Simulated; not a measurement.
# La2SnMgO6, HSE06: a self-consistent calculation at fixed positions

Program: an electronic-structure code (development build), plane waves with its own PAW datasets. The cell is a known structure type with other elements put in, at an estimated volume. It was generated, and needn't be a real material.

## Input

Lengths are in Å, energies in eV and positions fractional. Keys for the starting density, mixing and convergence are left out.

```yaml
crystal:
  lattice:
    - [2.851663, 1.646406, 4.596978]
    - [-2.851663, 1.646406, 4.596978]
    - [0.0, -3.292813, 4.596978]
  atoms:
    - { symbol: La, position: [0.752, 0.752, 0.752] }
    - { symbol: Sn, position: [0.503, 0.503, 0.503] }
    - { symbol: Mg, position: [0.0, 0.0, 0.0] }
    - { symbol: O, position: [0.69, 0.255, 0.789] }
    - { symbol: O, position: [0.789, 0.69, 0.255] }
    - { symbol: O, position: [0.255, 0.789, 0.69] }
    - { symbol: O, position: [0.208, 0.324, 0.735] }
    - { symbol: O, position: [0.735, 0.208, 0.324] }
    - { symbol: O, position: [0.324, 0.735, 0.208] }
    - { symbol: La, position: [0.248, 0.248, 0.248] }
kpoints:
  mp_grid: { grid: [2, 2, 2], shift: [0, 0, 0] }
magnetization:
  spin_polarized: false
scf:
  occupations: { method: fermi_dirac, width: 0.0346 }
hamiltonian:
  pseudopotentials: { kind: paw }
  xc: hse06
total_charge: -2
basis:
  ecutwfc: 420
```

## Result

The hybrid ran on the mesh above. Its free energy and density were then corrected to a 4×4×4 mesh, by adding the change that a PBE run showed between the two meshes.

- Free energy: -23845.5077 eV per cell, -2384.5508 eV per atom (its zero depends on the PAW datasets)
- Valence electrons: 84
- k-points at the start of the run: 4
- Spin: not polarised

Electrons near each atom are the smooth valence density's integral over a sphere (radii in Å: La 1.40, Sn 1.40, Mg 1.40, O 0.95). The spheres may overlap, only waves up to 11 Å⁻¹ are summed, and the values aren't ionic charges.

| Atom | Electrons |
|---|---|
| La 1 | 8.35 |
| Sn 2 | 13.93 |
| Mg 3 | 9.54 |
| O 4 | 5.85 |
| O 5 | 5.85 |
| O 6 | 5.85 |
| O 7 | 5.84 |
| O 8 | 5.84 |
| O 9 | 5.84 |
| La 10 | 8.35 |

Long-wave Fourier components of the smooth valence density, as its integral over the cell times exp(-iG·r), in electrons:

| h k l | d, Å | Re | Im |
|---|---|---|---|
| 0 0 1 | 4.650 | -4.56 | 0.39 |
| 0 1 0 | 4.650 | -4.56 | 0.39 |
| 1 0 0 | 4.650 | -4.56 | 0.39 |
| 1 1 1 | 4.597 | -6.14 | 0.60 |
| 0 1 1 | 4.015 | 15.2 | 0.27 |
| 1 0 1 | 4.015 | 15.2 | 0.27 |
| 1 1 0 | 4.015 | 15.2 | 0.27 |
| 1 -1 0 | 2.852 | 12.4 | 0.77 |
| 0 1 -1 | 2.852 | 12.4 | 0.77 |
| 1 0 -1 | 2.852 | 12.4 | -0.77 |
| 1 1 2 | 2.827 | 14.2 | -0.02 |
| 1 2 1 | 2.827 | 14.2 | -0.02 |
| 2 1 1 | 2.827 | 14.2 | -0.02 |
| 1 1 -1 | 2.431 | 0.88 | -0.52 |

This state isn't known to be the ground state.
